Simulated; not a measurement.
# Nb3Si6, r2SCAN: a self-consistent calculation at fixed positions

Program: an electronic-structure code (development build), plane waves with its own PAW datasets. The cell is strained, with displaced atoms. It was generated, and needn't be a real material.

## Input

Lengths are in Å, energies in eV and positions fractional. Keys for the starting density, mixing and convergence are left out.

```yaml
crystal:
  lattice:
    - [2.316284, 4.024879, 0.000827]
    - [-2.337854, 4.037332, -0.01005]
    - [0.014947, -0.007317, 6.43442]
  atoms:
    - { symbol: Nb, position: [0.495645, 0.501801, 0.502739] }
    - { symbol: Nb, position: [0.505877, 0.001244, 0.83783] }
    - { symbol: Nb, position: [0.00986, 0.503669, 0.170338] }
    - { symbol: Si, position: [0.172886, 0.170122, 0.488627] }
    - { symbol: Si, position: [0.850921, 0.325885, 0.830748] }
    - { symbol: Si, position: [0.68878, 0.162409, 0.163057] }
    - { symbol: Si, position: [0.827659, 0.855627, 0.511175] }
    - { symbol: Si, position: [0.154496, 0.682605, 0.834762] }
    - { symbol: Si, position: [0.315925, 0.836065, 0.163211] }
kpoints:
  mp_grid: { grid: [5, 5, 3], shift: [0.0, 0.0, 0.5] }
magnetization:
  spin_polarized: false
scf:
  occupations: { method: fermi_dirac, width: 0.042 }
  lower_state_search: "off"
hamiltonian:
  pseudopotentials: { kind: paw }
  xc: r2scan
basis:
  ecutwfc: 500
```

## Result

- Free energy: -17529.3620 eV per cell, -1947.7069 eV per atom (its zero depends on the PAW datasets)
- Energy extrapolated to zero smearing: -17529.3516 eV per cell
- Valence electrons: 63
- k-points at the start of the run: 38
- Spin: not polarised

Electrons near each atom are the smooth valence density's integral over a sphere (radii in Å: Nb 1.40, Si 1.40). The spheres may overlap, only waves up to 11 Å⁻¹ are summed, and the values aren't ionic charges.

| Atom | Electrons |
|---|---|
| Nb 1 | 11.82 |
| Nb 2 | 11.87 |
| Nb 3 | 11.85 |
| Si 4 | 3.89 |
| Si 5 | 3.86 |
| Si 6 | 3.89 |
| Si 7 | 3.90 |
| Si 8 | 3.94 |
| Si 9 | 3.92 |

Long-wave Fourier components of the smooth valence density, as its integral over the cell times exp(-iG·r), in electrons:

| h k l | d, Å | Re | Im |
|---|---|---|---|
| 0 0 1 | 6.434 | 0.16 | -0.02 |
| 0 1 0 | 4.040 | -6.38 | 0.12 |
| 1 1 0 | 4.031 | -6.51 | 1.38 |
| 1 0 0 | 4.021 | -6.29 | -0.50 |
| 0 1 -1 | 3.429 | 6.71 | -10.8 |
| 1 1 -1 | 3.420 | -12.8 | 0.16 |
| 1 0 1 | 3.415 | 5.48 | -11.1 |
| 0 1 1 | 3.413 | 6.73 | 11.1 |
| 1 1 1 | 3.413 | -12.5 | 0.34 |
| 1 0 -1 | 3.406 | 7.17 | 11.3 |
| 0 0 2 | 3.217 | 0.13 | 0.06 |
| 0 1 -2 | 2.523 | -4.67 | -8.76 |
| 1 1 -2 | 2.517 | 9.38 | 0.44 |
| 1 0 2 | 2.516 | -5.84 | -8.39 |

This state isn't known to be the ground state.
